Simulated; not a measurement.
# Os2B4Sb2Y2, a composed functional: a self-consistent calculation at fixed positions

Program: an electronic-structure code (development build), plane waves with its own PAW datasets. The cell is a stack of two films. It was generated, and needn't be a real material.

## Input

Lengths are in Å, energies in eV and positions fractional. Keys for the starting density, mixing and convergence are left out.

```yaml
crystal:
  lattice:
    - [4.899168, -0.001253, 0.018328]
    - [0.001075, -4.210716, -0.007168]
    - [0.03236, 0.014745, 8.694229]
  atoms:
    - { symbol: Os, position: [0.664751, 0.273531, 0.18169] }
    - { symbol: Os, position: [0.152568, 0.967473, 0.179164] }
    - { symbol: B, position: [0.526841, 0.764652, 0.176239] }
    - { symbol: B, position: [0.739242, 0.797147, 0.084166] }
    - { symbol: B, position: [0.052631, 0.519779, 0.209639] }
    - { symbol: B, position: [0.291899, 0.488088, 0.08983] }
    - { symbol: Sb, position: [0.910901, 0.840899, 0.483437] }
    - { symbol: Sb, position: [0.36833, 0.333628, 0.789175] }
    - { symbol: "Y", position: [0.390344, 0.292918, 0.466433] }
    - { symbol: "Y", position: [0.836455, 0.848056, 0.824884] }
kpoints:
  mp_grid: { grid: [4, 4, 2], shift: [0.5, 0.5, 0.5] }
magnetization:
  spin_polarized: false
scf:
  occupations: { method: gaussian, width: 0.1006 }
  lower_state_search: "off"
hamiltonian:
  pseudopotentials: { kind: paw }
  xc: { exchange: r2scan, correlation: pbe }
basis:
  ecutwfc: 500
```

## Result

- Free energy: -44130.6932 eV per cell, -4413.0693 eV per atom (its zero depends on the PAW datasets)
- Energy extrapolated to zero smearing: -44130.6890 eV per cell
- Valence electrons: 96
- k-points at the start of the run: 16
- Spin: not polarised

Electrons near each atom are the smooth valence density's integral over a sphere (radii in Å: Os 1.40, B 1.15, Sb 1.40, Y 1.40). The spheres may overlap, only waves up to 11 Å⁻¹ are summed, and the values aren't ionic charges.

| Atom | Electrons |
|---|---|
| Os 1 | 15.20 |
| Os 2 | 15.33 |
| B 3 | 3.92 |
| B 4 | 3.62 |
| B 5 | 3.43 |
| B 6 | 3.18 |
| Sb 7 | 13.17 |
| Sb 8 | 13.25 |
| Y 9 | 8.91 |
| Y 10 | 8.86 |

Long-wave Fourier components of the smooth valence density, as its integral over the cell times exp(-iG·r), in electrons:

| h k l | d, Å | Re | Im |
|---|---|---|---|
| 0 0 1 | 8.694 | 3.58 | -16.1 |
| 1 0 0 | 4.899 | -0.11 | -0.44 |
| 0 0 2 | 4.347 | -13.2 | -8.29 |
| 1 0 1 | 4.282 | -2.35 | -4.73 |
| 1 0 -1 | 4.255 | -7.36 | 3.78 |
| 0 1 0 | 4.211 | 9.32 | -6.61 |
| 0 1 -1 | 3.795 | 0.57 | 4.45 |
| 0 1 1 | 3.785 | -2.45 | -11.5 |
| 1 0 2 | 3.264 | 7.07 | 4.57 |
| 1 0 -2 | 3.240 | 7.16 | 5.59 |
| 1 1 0 | 3.194 | 5.83 | 26.5 |
| 1 -1 0 | 3.192 | 24.6 | -20.1 |
| 0 1 -2 | 3.030 | 3.92 | 15.2 |
| 0 1 2 | 3.019 | -0.48 | 7.78 |

This state isn't known to be the ground state.
